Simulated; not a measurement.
# K4F10Sb2, r2SCAN: a self-consistent calculation at fixed positions

Program: an electronic-structure code (development build), plane waves with its own PAW datasets. The cell is strained, with displaced atoms. It was generated, and needn't be a real material.

## Input

Lengths are in Å, energies in eV and positions fractional. Keys for the starting density, mixing and convergence are left out.

```yaml
crystal:
  lattice:
    - [6.353334, 0.014723, 0.007888]
    - [3.16057, -6.894063, 0.039083]
    - [-0.008197, 0.033402, -6.608046]
  atoms:
    - { symbol: K, position: [0.747644, 0.505287, 0.747399] }
    - { symbol: K, position: [0.247008, 0.504686, 0.259953] }
    - { symbol: F, position: [0.352543, 0.782378, 0.993834] }
    - { symbol: F, position: [0.668277, 0.223837, 0.463408] }
    - { symbol: F, position: [0.118429, 0.23743, 0.018089] }
    - { symbol: F, position: [0.890923, 0.756276, 0.552037] }
    - { symbol: F, position: [0.649736, 0.243914, 0.054214] }
    - { symbol: F, position: [0.352702, 0.752849, 0.540421] }
    - { symbol: F, position: [0.888277, 0.741937, 0.97854] }
    - { symbol: F, position: [0.130891, 0.239926, 0.457997] }
    - { symbol: F, position: [0.226669, 0.567091, 0.753455] }
    - { symbol: F, position: [0.791897, 0.458855, 0.258047] }
    - { symbol: K, position: [0.560592, 0.850602, 0.250386] }
    - { symbol: K, position: [0.417906, 0.159163, 0.738602] }
    - { symbol: Sb, position: [0.085054, 0.799712, 0.742187] }
    - { symbol: Sb, position: [0.9173, 0.173212, 0.242793] }
kpoints:
  mp_grid: { grid: [3, 3, 3], shift: [0.0, 0.5, 0.0] }
magnetization:
  spin_polarized: false
scf:
  occupations: { method: fermi_dirac, width: 0.0258 }
  lower_state_search: "off"
hamiltonian:
  pseudopotentials: { kind: paw }
  xc: r2scan
basis:
  ecutwfc: 500
```

## Result

- Free energy: -27279.2677 eV per cell, -1704.9542 eV per atom (its zero depends on the PAW datasets)
- Energy extrapolated to zero smearing: -27279.2677 eV per cell
- Valence electrons: 136
- k-points at the start of the run: 14
- Spin: not polarised

Electrons near each atom are the smooth valence density's integral over a sphere (radii in Å: K 1.40, F 0.96, Sb 1.40). The spheres may overlap, only waves up to 11 Å⁻¹ are summed, and the values aren't ionic charges.

| Atom | Electrons |
|---|---|
| K 1 | 7.80 |
| K 2 | 7.80 |
| F 3 | 6.72 |
| F 4 | 6.74 |
| F 5 | 6.73 |
| F 6 | 6.82 |
| F 7 | 6.76 |
| F 8 | 6.75 |
| F 9 | 6.73 |
| F 10 | 6.73 |
| F 11 | 7.02 |
| F 12 | 6.76 |
| K 13 | 7.88 |
| K 14 | 7.84 |
| Sb 15 | 14.46 |
| Sb 16 | 13.23 |

Long-wave Fourier components of the smooth valence density, as the integral over the cell of the density times exp(-iG·r), in electrons:

| h k l | d, Å | Re | Im |
|---|---|---|---|
| 0 1 0 | 6.901 | -5.45 | 2.13 |
| 0 0 1 | 6.608 | -0.78 | -1.38 |
| 1 0 0 | 5.782 | 15.5 | -1.60 |
| 1 1 0 | 5.761 | 11.6 | -0.10 |
| 0 1 -1 | 4.797 | 25.4 | 2.04 |
| 0 1 1 | 4.749 | -24.4 | -2.03 |
| 1 1 -1 | 4.356 | 18.9 | -1.35 |
| 1 0 1 | 4.355 | 17.2 | 1.20 |
| 1 0 -1 | 4.347 | -16.4 | -0.52 |
| 1 1 1 | 4.328 | -20.2 | -3.75 |
| 1 -1 0 | 3.735 | -14.5 | -0.88 |
| 1 2 0 | 3.718 | -12.0 | -0.89 |
| 0 2 0 | 3.451 | -42.9 | -5.73 |
| 0 0 2 | 3.304 | -10.5 | -4.95 |

This state isn't known to be the ground state.
